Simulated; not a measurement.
# BrI2NLi5, PBE: a self-consistent calculation at fixed positions

Program: an electronic-structure code (development build), plane waves with its own PAW datasets. The cell is a crystal's, with a point defect. It was generated, and needn't be a real material.

## Input

Lengths are in Å, energies in eV and positions fractional. Keys for the starting density, mixing and convergence are left out.

```yaml
crystal:
  lattice:
    - [-0.04737, 4.598206, 4.614983]
    - [4.581342, -0.031154, 4.598767]
    - [4.601197, 4.601845, -0.051009]
  atoms:
    - { symbol: Br, position: [0.994137, 0.02221, 0.992629] }
    - { symbol: I, position: [0.754205, 0.759652, 0.746469] }
    - { symbol: I, position: [0.243942, 0.251683, 0.257497] }
    - { symbol: "N", position: [0.498154, 0.492418, 0.514615] }
    - { symbol: Li, position: [0.678195, 0.309038, 0.315102] }
    - { symbol: Li, position: [0.301375, 0.68924, 0.327166] }
    - { symbol: Li, position: [0.311395, 0.679072, 0.686986] }
    - { symbol: Li, position: [0.689327, 0.689401, 0.318848] }
    - { symbol: Li, position: [0.319669, 0.309539, 0.696246] }
kpoints:
  mp_grid: { grid: [4, 4, 4], shift: [0.5, 0.5, 0.5] }
magnetization:
  spin_polarized: false
scf:
  occupations: { method: fermi_dirac }
  lower_state_search: "off"
hamiltonian:
  pseudopotentials: { kind: paw }
  xc: pbe
basis:
  ecutwfc: 420
```

## Result

- Free energy: -19222.0829 eV per cell, -2135.7870 eV per atom (its zero depends on the PAW datasets)
- Energy extrapolated to zero smearing: -19221.9747 eV per cell
- Valence electrons: 61
- k-points at the start of the run: 32
- Spin: not polarised

Electrons near each atom are the smooth valence density's integral over a sphere (radii in Å: Br 1.40, I 1.40, N 1.02, Li 1.40). The spheres may overlap, only waves up to 11 Å⁻¹ are summed, and the values aren't ionic charges.

| Atom | Electrons |
|---|---|
| Br 1 | 6.06 |
| I 2 | 15.07 |
| I 3 | 15.08 |
| N 4 | 4.91 |
| Li 5 | 3.22 |
| Li 6 | 3.19 |
| Li 7 | 3.55 |
| Li 8 | 3.11 |
| Li 9 | 3.51 |

Long-wave Fourier components of the smooth valence density, as its integral over the cell times exp(-iG·r), in electrons:

| h k l | d, Å | Re | Im |
|---|---|---|---|
| 0 0 1 | 5.364 | -5.10 | -1.24 |
| 1 0 0 | 5.359 | -3.03 | -2.07 |
| 0 1 0 | 5.334 | -3.23 | 1.05 |
| 1 1 1 | 5.286 | -4.67 | -2.22 |
| 1 1 0 | 4.632 | -13.6 | 1.11 |
| 1 0 1 | 4.615 | -9.95 | 1.64 |
| 0 1 1 | 4.614 | -13.6 | 0.09 |
| 1 0 -1 | 3.293 | 25.7 | 0.94 |
| 0 1 -1 | 3.282 | 28.8 | -2.03 |
| 1 -1 0 | 3.273 | 28.8 | 2.51 |
| 2 1 1 | 3.257 | 28.7 | 1.02 |
| 1 1 2 | 3.253 | 28.8 | -0.78 |
| 1 2 1 | 3.245 | 25.3 | -2.44 |
| 1 1 -1 | 2.807 | 1.80 | 0.58 |

This state isn't known to be the ground state.
